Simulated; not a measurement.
# O4Rh2, HSE06: a self-consistent calculation at fixed positions

Program: an electronic-structure code (development build), plane waves with its own PAW datasets. The cell is strained, with displaced atoms. It was generated, and needn't be a real material.

## Input

Lengths are in Å, energies in eV and positions fractional. Keys for the starting density, mixing and convergence are left out.

```yaml
crystal:
  lattice:
    - [4.536858, -0.10724, 0.023759]
    - [-0.10724, 4.536416, 0.023851]
    - [0.016354, 0.016418, 3.136968]
  atoms:
    - { symbol: O, position: [0.294491, 0.287287, 4.7e-05], spin: 0.0 }
    - { symbol: O, position: [0.153162, 0.750259, 0.502054], spin: 0.0 }
    - { symbol: O, position: [0.751287, 0.730062, 0.007784], spin: 0.0 }
    - { symbol: O, position: [0.781347, 0.185792, 0.513134], spin: 0.0 }
    - { symbol: Rh, position: [0.002934, 0.008921, 0.922494], spin: 1.0 }
    - { symbol: Rh, position: [0.423513, 0.472513, 0.571765], spin: 1.0 }
kpoints:
  mp_grid: { grid: [4, 4, 6], shift: [0, 0, 0] }
magnetization:
  spin_polarized: true
scf:
  occupations: { method: fermi_dirac }
hamiltonian:
  pseudopotentials: { kind: paw }
  xc: hse06
basis:
  ecutwfc: 420
```

## Result

- Free energy: -15067.9558 eV per cell, -2511.3260 eV per atom (its zero depends on the PAW datasets)
- Energy extrapolated to zero smearing: -15067.9485 eV per cell
- Valence electrons: 58
- k-points at the start of the run: 52
- Spin: collinear
- Total spin moment of the cell: about 0.0 μB

Electrons near each atom are the smooth valence density's integral over a sphere (radii in Å: O 0.95, Rh 1.40). The spheres may overlap, only waves up to 11 Å⁻¹ are summed, and the values aren't ionic charges. The spin moments are the program's own, from other spheres that don't overlap.

| Atom | Electrons | Spin moment, μB |
|---|---|---|
| O 1 | 6.05 | -0.08 |
| O 2 | 5.79 | -0.11 |
| O 3 | 5.75 | 0.41 |
| O 4 | 5.71 | -0.01 |
| Rh 5 | 17.76 | 0.41 |
| Rh 6 | 17.21 | -0.54 |

Long-wave Fourier components of the smooth valence density, as its integral over the cell times exp(-iG·r), in electrons:

| h k l | d, Å | Re | Im |
|---|---|---|---|
| 1 0 0 | 4.533 | 4.16 | -5.28 |
| 0 1 0 | 4.532 | 0.37 | -2.51 |
| 1 -1 0 | 3.284 | 23.4 | 2.99 |
| 0 0 1 | 3.137 | -0.37 | 10.1 |
| 1 1 0 | 3.132 | 19.0 | 11.0 |
| 1 0 1 | 2.592 | 13.2 | 3.94 |
| 0 1 1 | 2.592 | 14.6 | 1.15 |
| 1 0 -1 | 2.566 | 9.33 | 2.39 |
| 0 1 -1 | 2.566 | 11.8 | 0.26 |
| 1 -1 -1 | 2.268 | 14.3 | -9.14 |
| 1 -1 1 | 2.268 | 11.5 | 4.09 |
| 2 0 0 | 2.266 | 1.53 | 6.24 |
| 0 2 0 | 2.266 | 2.96 | 0.04 |
| 1 1 1 | 2.233 | -13.1 | 0.75 |

This state isn't known to be the ground state.
